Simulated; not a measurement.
# Nb2P2, PBE +U: a self-consistent calculation at fixed positions

Program: an electronic-structure code (development build), plane waves with its own PAW datasets. The cell is a known structure type with other elements put in, at an estimated volume. It was generated, and needn't be a real material.

## Input

Lengths are in Å, energies in eV and positions fractional. Keys for the starting density, mixing and convergence are left out.

```yaml
crystal:
  lattice:
    - [5.10494852, 2.55247426, 2.55247426]
    - [2.55247426, 5.10494852, 2.55247426]
    - [2.55247426, 2.55247426, 5.10494852]
  atoms:
    - { symbol: Nb, position: [0.0, 0.0, 0.0], spin: 1.0 }
    - { symbol: Nb, position: [0.5, 0.5, 0.5], spin: 1.0 }
    - { symbol: P, position: [0.25, 0.25, 0.25] }
    - { symbol: P, position: [0.75, 0.75, 0.75] }
kpoints:
  mp_grid: { grid: [6, 6, 6], shift: [0.0, 0.0, 0.0] }
magnetization:
  spin_polarized: true
scf:
  occupations: { method: fermi_dirac }
hamiltonian:
  pseudopotentials: { kind: paw }
  xc: pbe
  hubbard:
    sites: [{ species: Nb, l: d, u_eff: 3.19 }]
    projectors: all-electron-ortho-atomic
basis:
  ecutwfc: 420
```

## Result

- Free energy: -10610.8096 eV per cell, -2652.7024 eV per atom (its zero depends on the PAW datasets)
- Energy extrapolated to zero smearing: -10610.7730 eV per cell
- Valence electrons: 36
- k-points at the start of the run: 112 (the crystal's symmetry wasn't imposed)
- Spin: collinear
- Total spin moment of the cell: about 0.0 μB

Electrons near each atom are the smooth valence density's integral over a sphere (radii in Å: Nb 1.40, P 1.39). The spheres may overlap, only waves up to 11 Å⁻¹ are summed, and the values aren't ionic charges. The spin moments are the program's own, from other spheres that don't overlap.

| Atom | Electrons | Spin moment, μB |
|---|---|---|
| Nb 1 | 11.43 | -0.99 |
| Nb 2 | 11.43 | 0.99 |
| P 3 | 5.02 | 0.00 |
| P 4 | 5.02 | 0.00 |

Long-wave Fourier components of the smooth valence density, as its integral over the cell times exp(-iG·r), in electrons:

| h k l | d, Å | Re | Im |
|---|---|---|---|
| 0 1 1 | 2.947 | 9.74 | 0.00 |
| 1 0 1 | 2.947 | 9.78 | 0.00 |
| 1 1 0 | 2.947 | 9.74 | 0.00 |
| 2 2 2 | 2.947 | 9.82 | 0.00 |
| 2 1 1 | 2.553 | 13.3 | 0.00 |
| 1 1 2 | 2.553 | 13.3 | 0.00 |
| 1 2 1 | 2.553 | 13.5 | 0.00 |
| 3 2 3 | 1.805 | 6.15 | 0.00 |
| 3 3 2 | 1.805 | 6.18 | 0.00 |
| 1 0 -1 | 1.805 | 6.13 | 0.00 |
| 1 -1 0 | 1.805 | 6.10 | 0.00 |
| 0 1 -1 | 1.805 | 6.10 | 0.00 |
| 2 3 3 | 1.805 | 6.18 | 0.00 |
| 3 2 1 | 1.539 | 4.30 | 0.00 |

This state isn't known to be the ground state.
